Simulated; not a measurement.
# Ru2Te2, r2SCAN: a self-consistent calculation at fixed positions

Program: an electronic-structure code (development build), plane waves with its own PAW datasets. The cell is a known structure type with other elements put in, then strained and with its atoms displaced. It was generated, and needn't be a real material.

## Input

Lengths are in Å, energies in eV and positions fractional. Keys for the starting density, mixing and convergence are left out.

```yaml
crystal:
  lattice:
    - [2.051857, 3.543157, -0.002067]
    - [-2.045147, 3.539283, -0.004809]
    - [0.003782, -0.005475, 5.652305]
  atoms:
    - { symbol: Ru, position: [0.003736, 0.979051, 0.999658] }
    - { symbol: Ru, position: [0.010187, 0.003715, 0.492759] }
    - { symbol: Te, position: [0.348537, 0.319655, 0.24258] }
    - { symbol: Te, position: [0.690148, 0.669187, 0.762277] }
kpoints:
  mp_grid: { grid: [5, 5, 3], shift: [0.5, 0.5, 0.0] }
magnetization:
  spin_polarized: false
scf:
  occupations: { method: fermi_dirac }
  lower_state_search: "off"
hamiltonian:
  pseudopotentials: { kind: paw }
  xc: r2scan
basis:
  ecutwfc: 500
```

## Result

- Free energy: -25770.8350 eV per cell, -6442.7088 eV per atom (its zero depends on the PAW datasets)
- Energy extrapolated to zero smearing: -25770.7827 eV per cell
- Valence electrons: 64
- k-points at the start of the run: 38
- Spin: not polarised

Electrons near each atom are the smooth valence density's integral over a sphere (radii in Å: Ru 1.40, Te 1.40). The spheres may overlap, only waves up to 11 Å⁻¹ are summed, and the values aren't ionic charges.

| Atom | Electrons |
|---|---|
| Ru 1 | 15.28 |
| Ru 2 | 15.15 |
| Te 3 | 14.22 |
| Te 4 | 14.21 |

Long-wave Fourier components of the smooth valence density, as its integral over the cell times exp(-iG·r), in electrons:

| h k l | d, Å | Re | Im |
|---|---|---|---|
| 0 0 1 | 5.652 | 1.67 | -0.62 |
| 1 0 0 | 3.549 | 12.0 | 0.28 |
| 0 1 0 | 3.543 | 12.3 | 0.86 |
| 1 1 0 | 3.541 | 10.0 | 1.29 |
| 1 0 1 | 3.006 | -16.8 | 2.28 |
| 1 0 -1 | 3.006 | 15.8 | -0.85 |
| 0 1 -1 | 3.005 | 16.0 | 2.77 |
| 1 1 -1 | 3.003 | -15.9 | 3.49 |
| 0 1 1 | 2.999 | -17.2 | 0.76 |
| 1 1 1 | 2.998 | 14.6 | 0.00 |
| 0 0 2 | 2.826 | 0.78 | 1.43 |
| 0 1 -2 | 2.212 | 21.1 | 0.58 |
| 1 0 2 | 2.211 | 18.4 | -0.67 |
| 1 1 -2 | 2.211 | 19.6 | -0.82 |

This state isn't known to be the ground state.
